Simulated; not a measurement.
# KReSe2O8, r2SCAN: a self-consistent calculation at fixed positions

Program: an electronic-structure code (development build), plane waves with its own PAW datasets. The cell is a known structure type with other elements put in, at an estimated volume. It was generated, and needn't be a real material.

## Input

Lengths are in Å, energies in eV and positions fractional. Keys for the starting density, mixing and convergence are left out.

```yaml
crystal:
  lattice:
    - [4.807159, 0.0, 0.0]
    - [-2.403579, 4.163126, 0.0]
    - [0.0, 0.0, 8.131106]
  atoms:
    - { symbol: K, position: [0.0, 0.0, 0.0] }
    - { symbol: Re, position: [0.0, 0.0, 0.5] }
    - { symbol: Se, position: [0.3333, 0.6667, 0.222] }
    - { symbol: Se, position: [0.6667, 0.3333, 0.778] }
    - { symbol: O, position: [0.3333, 0.6667, 0.016] }
    - { symbol: O, position: [0.6667, 0.3333, 0.984] }
    - { symbol: O, position: [0.328, 0.344, 0.317] }
    - { symbol: O, position: [0.656, 0.984, 0.317] }
    - { symbol: O, position: [0.016, 0.672, 0.317] }
    - { symbol: O, position: [0.344, 0.328, 0.683] }
    - { symbol: O, position: [0.984, 0.656, 0.683] }
    - { symbol: O, position: [0.672, 0.016, 0.683] }
kpoints:
  mp_grid: { grid: [4, 4, 3], shift: [0.0, 0.0, 0.0] }
magnetization:
  spin_polarized: false
scf:
  occupations: { method: gaussian, width: 0.02 }
  lower_state_search: "off"
hamiltonian:
  pseudopotentials: { kind: paw }
  xc: r2scan
basis:
  ecutwfc: 500
```

## Result

- Free energy: -27914.6171 eV per cell, -2326.2181 eV per atom (its zero depends on the PAW datasets)
- Energy extrapolated to zero smearing: -27914.6161 eV per cell
- Valence electrons: 104
- k-points at the start of the run: 17
- Spin: not polarised

Electrons near each atom are the smooth valence density's integral over a sphere (radii in Å: K 1.40, Re 1.40, Se 1.40, O 0.95). The spheres may overlap, only waves up to 11 Å⁻¹ are summed, and the values aren't ionic charges.

| Atom | Electrons |
|---|---|
| K 1 | 7.88 |
| Re 2 | 13.15 |
| Se 3 | 17.35 |
| Se 4 | 17.35 |
| O 5 | 5.71 |
| O 6 | 5.71 |
| O 7 | 5.72 |
| O 8 | 5.72 |
| O 9 | 5.72 |
| O 10 | 5.72 |
| O 11 | 5.72 |
| O 12 | 5.72 |

Long-wave Fourier components of the smooth valence density, as its integral over the cell times exp(-iG·r), in electrons:

| h k l | d, Å | Re | Im |
|---|---|---|---|
| 0 0 1 | 8.131 | -2.92 | 0.00 |
| 1 0 0 | 4.163 | -1.15 | 0.00 |
| 0 1 0 | 4.163 | -1.15 | 0.00 |
| 1 -1 0 | 4.163 | -1.17 | 0.00 |
| 0 0 2 | 4.066 | -16.8 | 0.00 |
| 1 0 1 | 3.706 | -32.8 | 0.00 |
| 1 0 -1 | 3.706 | 11.7 | 0.00 |
| 0 1 1 | 3.706 | 11.7 | 0.00 |
| 0 1 -1 | 3.706 | -32.8 | 0.00 |
| 1 -1 1 | 3.706 | 11.7 | 0.00 |
| 1 -1 -1 | 3.706 | -32.8 | 0.00 |
| 0 1 2 | 2.909 | 25.0 | 0.00 |
| 0 1 -2 | 2.909 | 11.5 | 0.00 |
| 1 0 2 | 2.909 | 11.5 | 0.00 |

This state isn't known to be the ground state.
